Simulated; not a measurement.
# HfCo, r2SCAN: a self-consistent calculation at fixed positions

Program: an electronic-structure code (development build), plane waves with its own PAW datasets. The cell is strained, with displaced atoms. It was generated, and needn't be a real material.

## Input

Lengths are in Å, energies in eV and positions fractional. Keys for the starting density, mixing and convergence are left out.

```yaml
crystal:
  lattice:
    - [3.154482, -0.05485, -0.053621]
    - [-0.05485, 3.127696, 0.034368]
    - [-0.053621, 0.034368, 3.13436]
  atoms:
    - { symbol: Hf, position: [0.46959, 0.540503, 0.486636] }
    - { symbol: Co, position: [0.996467, 0.971199, 0.906564] }
kpoints:
  mp_grid: { grid: [6, 6, 6], shift: [0.5, 0.0, 0.0] }
magnetization:
  spin_polarized: false
scf:
  occupations: { method: fermi_dirac }
  lower_state_search: "off"
hamiltonian:
  pseudopotentials: { kind: paw }
  xc: r2scan
basis:
  ecutwfc: 500
```

## Result

- Free energy: -20864.8582 eV per cell, -10432.4291 eV per atom (its zero depends on the PAW datasets)
- Energy extrapolated to zero smearing: -20864.8294 eV per cell
- Valence electrons: 43
- k-points at the start of the run: 108
- Spin: not polarised

Electrons near each atom are the smooth valence density's integral over a sphere (radii in Å: Hf 1.40, Co 1.39). The spheres may overlap, only waves up to 11 Å⁻¹ are summed, and the values aren't ionic charges.

| Atom | Electrons |
|---|---|
| Hf 1 | 24.18 |
| Co 2 | 17.05 |

Long-wave Fourier components of the smooth valence density, as its integral over the cell times exp(-iG·r), in electrons:

| h k l | d, Å | Re | Im |
|---|---|---|---|
| 1 0 0 | 3.152 | -4.63 | -3.14 |
| 0 0 1 | 3.132 | -7.06 | 5.73 |
| 0 1 0 | 3.126 | -4.55 | 6.88 |
| 1 0 -1 | 2.260 | 22.6 | -4.18 |
| 1 -1 0 | 2.259 | 22.9 | 4.27 |
| 0 1 1 | 2.236 | 21.0 | 4.97 |
| 0 1 -1 | 2.190 | 22.1 | -8.52 |
| 1 0 1 | 2.185 | 21.3 | 9.52 |
| 1 1 0 | 2.182 | 23.4 | 1.23 |
| 1 -1 -1 | 1.867 | -3.96 | -10.0 |
| 1 -1 1 | 1.799 | -1.37 | -1.80 |
| 1 1 -1 | 1.798 | -2.55 | -1.64 |
| 1 1 1 | 1.783 | -4.52 | 5.81 |
| 2 0 0 | 1.576 | 15.5 | 3.53 |

This state isn't known to be the ground state.
